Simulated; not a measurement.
# Br6Ir2, PBE: a self-consistent calculation at fixed positions

Program: an electronic-structure code (development build), plane waves with its own PAW datasets. The cell is strained, with displaced atoms. It was generated, and needn't be a real material. It carries a charge of +1 e.

## Input

Lengths are in Å, energies in eV and positions fractional. Keys for the starting density, mixing and convergence are left out.

```yaml
crystal:
  lattice:
    - [6.251653, -0.0953, 0.019218]
    - [3.208874, -5.397993, 0.162734]
    - [1.998772, 0.13675, -5.890976]
  atoms:
    - { symbol: Br, position: [0.409273, 0.656997, 0.226626] }
    - { symbol: Br, position: [0.921116, 0.660061, 0.77351] }
    - { symbol: Br, position: [0.59172, 0.335575, 0.773411] }
    - { symbol: Br, position: [0.075318, 0.344499, 0.227866] }
    - { symbol: Ir, position: [0.168095, 0.671985, 0.998843] }
    - { symbol: Ir, position: [0.835506, 0.335603, 0.999109] }
    - { symbol: Br, position: [0.226865, 0.005034, 0.773772] }
    - { symbol: Br, position: [0.783161, 0.988747, 0.227906] }
kpoints:
  mp_grid: { grid: [4, 4, 3], shift: [0.5, 0.5, 0.5] }
magnetization:
  spin_polarized: false
scf:
  occupations: { method: fermi_dirac }
  lower_state_search: "off"
hamiltonian:
  pseudopotentials: { kind: paw }
  xc: pbe
total_charge: 1
basis:
  ecutwfc: 420
```

## Result

- Free energy: -40578.0592 eV per cell, -5072.2574 eV per atom (its zero depends on the PAW datasets)
- Energy extrapolated to zero smearing: -40577.9591 eV per cell
- Valence electrons: 75
- k-points at the start of the run: 24
- Spin: not polarised

Electrons near each atom are the smooth valence density's integral over a sphere (radii in Å: Br 1.40, Ir 1.40). The spheres may overlap, only waves up to 11 Å⁻¹ are summed, and the values aren't ionic charges.

| Atom | Electrons |
|---|---|
| Br 1 | 6.25 |
| Br 2 | 6.11 |
| Br 3 | 6.21 |
| Br 4 | 6.12 |
| Ir 5 | 16.22 |
| Ir 6 | 16.17 |
| Br 7 | 6.20 |
| Br 8 | 6.21 |

Long-wave Fourier components of the smooth valence density, as the integral over the cell of the density times exp(-iG·r), in electrons:

| h k l | d, Å | Re | Im |
|---|---|---|---|
| 0 0 1 | 5.890 | 33.8 | 0.17 |
| 0 1 0 | 5.342 | -14.6 | 0.48 |
| 1 1 0 | 5.286 | 15.7 | -0.30 |
| 1 0 0 | 5.078 | 16.0 | -0.08 |
| 1 0 1 | 4.590 | 13.2 | -0.42 |
| 1 1 1 | 4.561 | 14.2 | -0.54 |
| 0 1 -1 | 4.074 | -12.7 | 0.16 |
| 0 1 1 | 3.849 | -11.3 | 0.49 |
| 1 1 -1 | 3.511 | 10.9 | -0.35 |
| 1 0 -1 | 3.376 | 11.2 | 0.03 |
| 1 2 0 | 3.118 | -20.4 | 1.17 |
| 2 1 1 | 3.068 | 18.5 | -0.89 |
| 1 -1 0 | 2.990 | -19.1 | -0.33 |
| 1 0 2 | 2.964 | 8.57 | -0.04 |

This state isn't known to be the ground state.
